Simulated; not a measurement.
# Sn2Na2Co2, r2SCAN: a self-consistent calculation at fixed positions

Program: an electronic-structure code (development build), plane waves with its own PAW datasets. The cell is a known structure type with other elements put in, then strained and with its atoms displaced. It was generated, and needn't be a real material.

## Input

Lengths are in Å, energies in eV and positions fractional. Keys for the starting density, mixing and convergence are left out.

```yaml
crystal:
  lattice:
    - [1.647273, 2.886864, -0.033048]
    - [-1.686715, 2.909637, -0.082417]
    - [0.16145, -0.218006, 10.974359]
  atoms:
    - { symbol: Sn, position: [0.976746, 0.985522, 0.997842] }
    - { symbol: Sn, position: [0.986223, 0.004859, 0.508443] }
    - { symbol: Na, position: [0.338934, 0.358414, 0.247153] }
    - { symbol: Na, position: [0.693626, 0.672593, 0.747707] }
    - { symbol: Co, position: [0.664048, 0.674282, 0.085609] }
    - { symbol: Co, position: [0.37614, 0.310761, 0.599457] }
kpoints:
  mp_grid: { grid: [6, 6, 2], shift: [0.0, 0.0, 0.5] }
magnetization:
  spin_polarized: false
scf:
  occupations: { method: cold, width: 0.0123 }
  lower_state_search: "off"
hamiltonian:
  pseudopotentials: { kind: paw }
  xc: r2scan
basis:
  ecutwfc: 500
```

## Result

- Free energy: -25309.8273 eV per cell, -4218.3046 eV per atom (its zero depends on the PAW datasets)
- Energy extrapolated to zero smearing: -25309.8273 eV per cell
- Valence electrons: 80
- k-points at the start of the run: 36
- Spin: not polarised

Electrons near each atom are the smooth valence density's integral over a sphere (radii in Å: Sn 1.40, Na 1.40, Co 1.39). The spheres may overlap, only waves up to 11 Å⁻¹ are summed, and the values aren't ionic charges.

| Atom | Electrons |
|---|---|
| Sn 1 | 13.06 |
| Sn 2 | 13.08 |
| Na 3 | 8.51 |
| Na 4 | 8.59 |
| Co 5 | 17.61 |
| Co 6 | 17.65 |

Long-wave Fourier components of the smooth valence density, as its integral over the cell times exp(-iG·r), in electrons:

| h k l | d, Å | Re | Im |
|---|---|---|---|
| 0 0 1 | 10.964 | 0.84 | 2.10 |
| 0 0 2 | 5.482 | 19.5 | -29.8 |
| 0 0 3 | 3.655 | 3.60 | 1.28 |
| 0 1 0 | 2.905 | -1.74 | 0.67 |
| 1 1 0 | 2.896 | -2.32 | 4.55 |
| 1 0 0 | 2.873 | -5.42 | 4.38 |
| 0 1 -1 | 2.840 | -2.71 | 17.8 |
| 1 1 -1 | 2.828 | -0.84 | -15.6 |
| 1 0 1 | 2.783 | 0.39 | 16.1 |
| 0 1 1 | 2.777 | 0.27 | 21.1 |
| 1 0 -1 | 2.775 | 2.85 | 16.4 |
| 1 1 1 | 2.773 | -2.88 | -17.7 |
| 0 0 4 | 2.741 | 11.4 | -17.8 |
| 0 1 -2 | 2.616 | 18.3 | -7.22 |

This state isn't known to be the ground state.
